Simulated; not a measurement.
# In3Dy3Pt3, PBE +U: a self-consistent calculation at fixed positions

Program: an electronic-structure code (development build), plane waves with its own PAW datasets. The cell is strained, with displaced atoms. It was generated, and needn't be a real material.

## Input

Lengths are in Å, energies in eV and positions fractional. Keys for the starting density, mixing and convergence are left out.

```yaml
crystal:
  lattice:
    - [3.821263, 6.493717, 0.150133]
    - [-3.852482, 6.511741, 0.04854]
    - [0.051601, 0.05826, 3.864302]
  atoms:
    - { symbol: In, position: [0.225977, 0.76477, 0.962739] }
    - { symbol: In, position: [0.749444, 0.001709, 0.972426] }
    - { symbol: In, position: [0.009096, 0.256595, 0.997177] }
    - { symbol: Dy, position: [0.596077, 0.409182, 0.480245], spin: 5.0 }
    - { symbol: Dy, position: [0.40589, 0.013127, 0.498984], spin: 5.0 }
    - { symbol: Dy, position: [0.985952, 0.58368, 0.510642], spin: 5.0 }
    - { symbol: Pt, position: [0.341305, 0.318468, 0.995534] }
    - { symbol: Pt, position: [0.679909, 0.677038, 0.999312] }
    - { symbol: Pt, position: [0.016583, 0.976421, 0.511535] }
kpoints:
  mp_grid: { grid: [3, 3, 5], shift: [0.0, 0.5, 0.0] }
magnetization:
  spin_polarized: true
scf:
  occupations: { method: fermi_dirac }
hamiltonian:
  pseudopotentials: { kind: paw }
  xc: pbe
  hubbard:
    projectors: all-electron-ortho-atomic
    sites: [{ species: Dy, l: f, u_eff: 3.11 }]
basis:
  ecutwfc: 420
```

## Result

- Free energy: -86184.7723 eV per cell, -9576.0858 eV per atom (its zero depends on the PAW datasets)
- Energy extrapolated to zero smearing: -86184.6330 eV per cell
- Valence electrons: 153
- k-points at the start of the run: 23
- Spin: collinear
- Total spin moment of the cell: about 15.1 μB

Electrons near each atom are the smooth valence density's integral over a sphere (radii in Å: In 1.40, Dy 1.40, Pt 1.40). The spheres may overlap, only waves up to 11 Å⁻¹ are summed, and the values aren't ionic charges. The spin moments are the program's own, from other spheres that don't overlap.

| Atom | Electrons | Spin moment, μB |
|---|---|---|
| In 1 | 11.75 | 0.00 |
| In 2 | 11.70 | 0.00 |
| In 3 | 11.65 | 0.00 |
| Dy 4 | 17.73 | 4.86 |
| Dy 5 | 17.80 | 4.92 |
| Dy 6 | 17.83 | 4.91 |
| Pt 7 | 17.05 | 0.00 |
| Pt 8 | 17.06 | 0.00 |
| Pt 9 | 17.26 | 0.01 |

Long-wave Fourier components of the smooth valence density, as the integral over the cell of the density times exp(-iG·r), in electrons:

| h k l | d, Å | Re | Im |
|---|---|---|---|
| 0 1 0 | 6.623 | 1.48 | -0.12 |
| 1 0 0 | 6.592 | 1.81 | 0.60 |
| 1 1 0 | 6.500 | -6.08 | 0.70 |
| 0 0 1 | 3.862 | -3.43 | 4.34 |
| 1 -1 0 | 3.836 | 12.3 | -20.4 |
| 1 2 0 | 3.782 | 12.6 | -4.44 |
| 2 1 0 | 3.765 | 11.4 | 4.84 |
| 1 0 1 | 3.389 | -3.69 | 3.99 |
| 1 1 1 | 3.365 | -10.2 | 2.08 |
| 0 1 -1 | 3.347 | -1.14 | -3.53 |
| 0 1 1 | 3.325 | -7.08 | 2.14 |
| 0 2 0 | 3.311 | 13.7 | 3.43 |
| 2 0 0 | 3.296 | 14.2 | -1.99 |
| 1 0 -1 | 3.278 | -6.77 | -2.91 |

This state isn't known to be the ground state. An open f shell has many self-consistent states, and a run often ends in a higher one.
